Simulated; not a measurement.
# C3O2NH9, a composed functional: a self-consistent calculation at fixed positions

Program: an electronic-structure code (development build), plane waves with its own PAW datasets. The system is an isolated atom, molecule or cluster in a periodic box.

## Input

Lengths are in Å, energies in eV and positions fractional. Keys for the starting density, mixing and convergence are left out.

```yaml
crystal:
  lattice:
    - [10.707115, 0.0, 0.0]
    - [0.0, 10.770031, 0.0]
    - [0.0, 0.0, 12.468426]
  atoms:
    - { symbol: C, position: [0.566975806, 0.576245547, 0.599300442] }
    - { symbol: O, position: [0.485777594, 0.629605112, 0.523851133] }
    - { symbol: C, position: [0.429340797, 0.537350526, 0.46042435] }
    - { symbol: C, position: [0.525069809, 0.485691359, 0.384039947] }
    - { symbol: O, position: [0.566553494, 0.369246294, 0.418261236] }
    - { symbol: "N", position: [0.4872882, 0.52703998, 0.690451322] }
    - { symbol: H, position: [0.619861756, 0.648157538, 0.634722148] }
    - { symbol: H, position: [0.618642559, 0.503430778, 0.567825099] }
    - { symbol: H, position: [0.392216714, 0.465730852, 0.507389307] }
    - { symbol: H, position: [0.353909912, 0.579507169, 0.41242689] }
    - { symbol: H, position: [0.602418904, 0.546514676, 0.372245502] }
    - { symbol: H, position: [0.485030082, 0.472961631, 0.303916004] }
    - { symbol: H, position: [0.646090088, 0.351842462, 0.38341339] }
    - { symbol: H, position: [0.45532197, 0.443631793, 0.667796214] }
    - { symbol: H, position: [0.407441243, 0.579981447, 0.696083996] }
kpoints:
  mp_grid: { grid: [1, 1, 1], shift: [0.0, 0.0, 0.0] }
magnetization:
  spin_polarized: false
scf:
  occupations: { method: gaussian, width: 0.0331 }
  lower_state_search: "off"
hamiltonian:
  pseudopotentials: { kind: paw }
  xc:
    exchange: { pbe: { weight: 1.0, kappa: 0.694, mu: 0.1436 } }
    correlation: pbe
total_charge: -1
basis:
  ecutwfc: 420
```

## Result

- Free energy: -2382.0353 eV per cell, -158.8024 eV per atom (its zero depends on the PAW datasets)
- Energy extrapolated to zero smearing: -2382.0260 eV per cell
- Valence electrons: 39
- k-points at the start of the run: 1
- Spin: not polarised

Electrons near each atom are the smooth valence density's integral over a sphere (radii in Å: C 1.06, O 0.95, N 1.02, H 0.66). The spheres may overlap, only waves up to 11 Å⁻¹ are summed, and the values aren't ionic charges.

| Atom | Electrons |
|---|---|
| C 1 | 4.92 |
| O 2 | 6.00 |
| C 3 | 4.91 |
| C 4 | 4.93 |
| O 5 | 5.99 |
| N 6 | 5.41 |
| H 7 | 0.93 |
| H 8 | 0.95 |
| H 9 | 0.94 |
| H 10 | 0.86 |
| H 11 | 0.91 |
| H 12 | 0.88 |
| H 13 | 1.04 |
| H 14 | 1.00 |
| H 15 | 0.94 |

Long-wave Fourier components of the smooth valence density, as its integral over the cell times exp(-iG·r), in electrons:

| h k l | d, Å | Re | Im |
|---|---|---|---|
| 0 0 1 | 12.468 | -28.3 | 1.41 |
| 0 1 0 | 10.770 | -31.2 | 3.60 |
| 1 0 0 | 10.707 | -33.5 | 2.42 |
| 0 1 1 | 8.150 | 17.3 | -4.77 |
| 0 1 -1 | 8.150 | 28.0 | -1.26 |
| 1 0 1 | 8.123 | 25.9 | -3.58 |
| 1 0 -1 | 8.123 | 23.9 | -0.15 |
| 1 1 0 | 7.593 | 29.7 | -4.70 |
| 1 -1 0 | 7.593 | 25.5 | 2.19 |
| 1 1 1 | 6.485 | -17.7 | 3.96 |
| 1 1 -1 | 6.485 | -25.8 | 3.83 |
| 1 -1 1 | 6.485 | -23.4 | 1.76 |
| 1 -1 -1 | 6.485 | -12.7 | -5.61 |
| 0 0 2 | 6.234 | 9.55 | 2.14 |

This state isn't known to be the ground state.
